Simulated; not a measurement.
# OH, a composed functional: a self-consistent calculation at fixed positions

Program: an electronic-structure code (development build), plane waves with its own PAW datasets. The system is an isolated atom, molecule or cluster in a periodic box.

## Input

Lengths are in Å, energies in eV and positions fractional. Keys for the starting density, mixing and convergence are left out.

```yaml
crystal:
  lattice:
    - [10.3623, 0.0, 0.0]
    - [0.0, 9.98544, 0.0]
    - [0.0, 0.0, 10.284055]
  atoms:
    - { symbol: O, position: [0.541394787, 0.523207395, 0.488178494], spin: 1.0 }
    - { symbol: H, position: [0.458605213, 0.476792605, 0.511821506], spin: 0.0 }
kpoints:
  mp_grid: { grid: [1, 1, 1], shift: [0.0, 0.0, 0.0] }
magnetization:
  spin_polarized: true
scf:
  occupations: { method: fermi_dirac }
hamiltonian:
  pseudopotentials: { kind: paw }
  xc: { exchange: r2scan, correlation: pbesol }
basis:
  ecutwfc: 500
```

## Result

- Free energy: -582.8548 eV per cell, -291.4274 eV per atom (its zero depends on the PAW datasets)
- Energy extrapolated to zero smearing: -582.8548 eV per cell
- Valence electrons: 7
- k-points at the start of the run: 1
- Spin: collinear
- Total spin moment of the cell: about 1.0 μB

Electrons near each atom are the smooth valence density's integral over a sphere (radii in Å: O 0.95, H 0.66). The spheres may overlap, only waves up to 11 Å⁻¹ are summed, and the values aren't ionic charges. The spin moments are the program's own, from other spheres that don't overlap.

| Atom | Electrons | Spin moment, μB |
|---|---|---|
| O 1 | 5.49 | 0.35 |
| H 2 | 0.97 | -0.01 |

Long-wave Fourier components of the smooth valence density, as its integral over the cell times exp(-iG·r), in electrons:

| h k l | d, Å | Re | Im |
|---|---|---|---|
| 1 0 0 | 10.362 | -6.55 | 1.41 |
| 0 0 1 | 10.284 | -6.77 | -0.41 |
| 0 1 0 | 9.985 | -6.67 | 0.80 |
| 1 0 1 | 7.299 | 6.47 | -0.99 |
| 1 0 -1 | 7.299 | 6.21 | -1.75 |
| 1 1 0 | 7.190 | 6.02 | -2.10 |
| 1 -1 0 | 7.190 | 6.45 | -0.60 |
| 0 1 1 | 7.164 | 6.54 | -0.38 |
| 0 1 -1 | 7.164 | 6.38 | -1.16 |
| 1 1 1 | 5.893 | -6.03 | 1.68 |
| 1 1 -1 | 5.893 | -5.64 | 2.38 |
| 1 -1 1 | 5.893 | -6.30 | 0.20 |
| 1 -1 -1 | 5.893 | -6.21 | 0.96 |
| 2 0 0 | 5.181 | 5.34 | -2.47 |

This state isn't known to be the ground state.
